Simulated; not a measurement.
# GeSc, PBEsol: a self-consistent calculation at fixed positions

Program: an electronic-structure code (development build), plane waves with its own PAW datasets. The cell is a known structure type with other elements put in, then strained and with its atoms displaced. It was generated, and needn't be a real material.

## Input

Lengths are in Å, energies in eV and positions fractional. Keys for the starting density, mixing and convergence are left out.

```yaml
crystal:
  lattice:
    - [-0.016868, 2.73994, 2.740327]
    - [2.741755, -0.002813, 2.726273]
    - [2.751364, 2.735494, -0.012422]
  atoms:
    - { symbol: Ge, position: [0.478903, 0.505537, 0.498546] }
    - { symbol: Sc, position: [0.995163, 0.984571, 0.011992] }
kpoints:
  mp_grid: { grid: [6, 6, 6], shift: [0.0, 0.5, 0.5] }
magnetization:
  spin_polarized: false
scf:
  occupations: { method: fermi_dirac }
  lower_state_search: "off"
hamiltonian:
  pseudopotentials: { kind: paw }
  xc: pbesol
basis:
  ecutwfc: 420
```

## Result

- Free energy: -6366.0683 eV per cell, -3183.0341 eV per atom (its zero depends on the PAW datasets)
- Energy extrapolated to zero smearing: -6366.0406 eV per cell
- Valence electrons: 25
- k-points at the start of the run: 108
- Spin: not polarised

Electrons near each atom are the smooth valence density's integral over a sphere (radii in Å: Ge 1.40, Sc 1.40). The spheres may overlap, only waves up to 11 Å⁻¹ are summed, and the values aren't ionic charges.

| Atom | Electrons |
|---|---|
| Ge 1 | 13.08 |
| Sc 2 | 9.57 |

Long-wave Fourier components of the smooth valence density, as its integral over the cell times exp(-iG·r), in electrons:

| h k l | d, Å | Re | Im |
|---|---|---|---|
| 1 0 0 | 3.183 | -3.32 | -1.13 |
| 0 0 1 | 3.176 | -3.42 | -0.59 |
| 0 1 0 | 3.161 | -3.43 | 0.99 |
| 1 1 1 | 3.157 | -3.36 | -0.73 |
| 0 1 1 | 2.755 | 15.0 | -0.11 |
| 1 1 0 | 2.739 | 14.8 | 1.63 |
| 1 0 1 | 2.739 | 14.8 | 1.04 |
| 1 0 -1 | 1.952 | 11.0 | 1.29 |
| 1 -1 0 | 1.945 | 10.9 | 0.93 |
| 1 1 2 | 1.940 | 11.0 | 0.73 |
| 2 1 1 | 1.938 | 10.8 | 2.00 |
| 0 1 -1 | 1.936 | 10.9 | 0.35 |
| 1 2 1 | 1.933 | 10.9 | 1.09 |
| 1 -1 -1 | 1.665 | -3.06 | -0.95 |

This state isn't known to be the ground state.
